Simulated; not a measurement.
# CaBeSbO6, r2SCAN: a self-consistent calculation at fixed positions

Program: an electronic-structure code (development build), plane waves with its own PAW datasets. The cell is a crystal's, with a point defect. It was generated, and needn't be a real material.

## Input

Lengths are in Å, energies in eV and positions fractional. Keys for the starting density, mixing and convergence are left out.

```yaml
crystal:
  lattice:
    - [4.955485, 0.036975, 0.080507]
    - [-2.445721, 4.179639, -0.027107]
    - [0.077152, 0.014547, 4.630189]
  atoms:
    - { symbol: Ca, position: [0.999633, 0.005171, 0.000178] }
    - { symbol: Be, position: [0.332169, 0.650734, 0.494371] }
    - { symbol: Sb, position: [0.674313, 0.33816, 0.499101] }
    - { symbol: O, position: [0.34508, 0.980431, 0.297315] }
    - { symbol: O, position: [0.995398, 0.366096, 0.294147] }
    - { symbol: O, position: [0.625059, 0.625517, 0.289794] }
    - { symbol: O, position: [0.004305, 0.635732, 0.711167] }
    - { symbol: O, position: [0.620352, 0.987331, 0.729721] }
    - { symbol: O, position: [0.388571, 0.373152, 0.702208] }
kpoints:
  mp_grid: { grid: [4, 4, 4], shift: [0.5, 0.5, 0.0] }
magnetization:
  spin_polarized: false
scf:
  occupations: { method: fermi_dirac }
  lower_state_search: "off"
hamiltonian:
  pseudopotentials: { kind: paw }
  xc: r2scan
basis:
  ecutwfc: 500
```

## Result

- Free energy: -11820.7999 eV per cell, -1313.4222 eV per atom (its zero depends on the PAW datasets)
- Energy extrapolated to zero smearing: -11820.6279 eV per cell
- Valence electrons: 63
- k-points at the start of the run: 32
- Spin: not polarised

Electrons near each atom are the smooth valence density's integral over a sphere (radii in Å: Ca 1.40, Be 1.31, Sb 1.40, O 0.95). The spheres may overlap, only waves up to 11 Å⁻¹ are summed, and the values aren't ionic charges.

| Atom | Electrons |
|---|---|
| Ca 1 | 8.75 |
| Be 2 | 3.29 |
| Sb 3 | 15.54 |
| O 4 | 5.66 |
| O 5 | 5.84 |
| O 6 | 5.80 |
| O 7 | 5.74 |
| O 8 | 5.67 |
| O 9 | 5.84 |

Long-wave Fourier components of the smooth valence density, as its integral over the cell times exp(-iG·r), in electrons:

| h k l | d, Å | Re | Im |
|---|---|---|---|
| 0 0 1 | 4.628 | -12.8 | 0.04 |
| 1 0 0 | 4.294 | -2.27 | 8.52 |
| 1 -1 0 | 4.238 | -2.48 | -8.76 |
| 0 1 0 | 4.198 | -3.04 | -7.60 |
| 1 0 1 | 3.199 | 10.6 | -7.92 |
| 1 -1 1 | 3.166 | 11.5 | 7.94 |
| 0 1 1 | 3.119 | 12.1 | 7.47 |
| 0 1 -1 | 3.100 | 12.4 | 6.79 |
| 1 0 -1 | 3.100 | 11.3 | -5.74 |
| 1 -1 -1 | 3.087 | 10.7 | 8.21 |
| 2 -1 0 | 2.477 | -0.08 | 0.05 |
| 1 1 0 | 2.452 | 2.92 | -1.70 |
| 1 -2 0 | 2.421 | 1.25 | 1.08 |
| 0 0 2 | 2.314 | -7.42 | 1.12 |

This state isn't known to be the ground state.
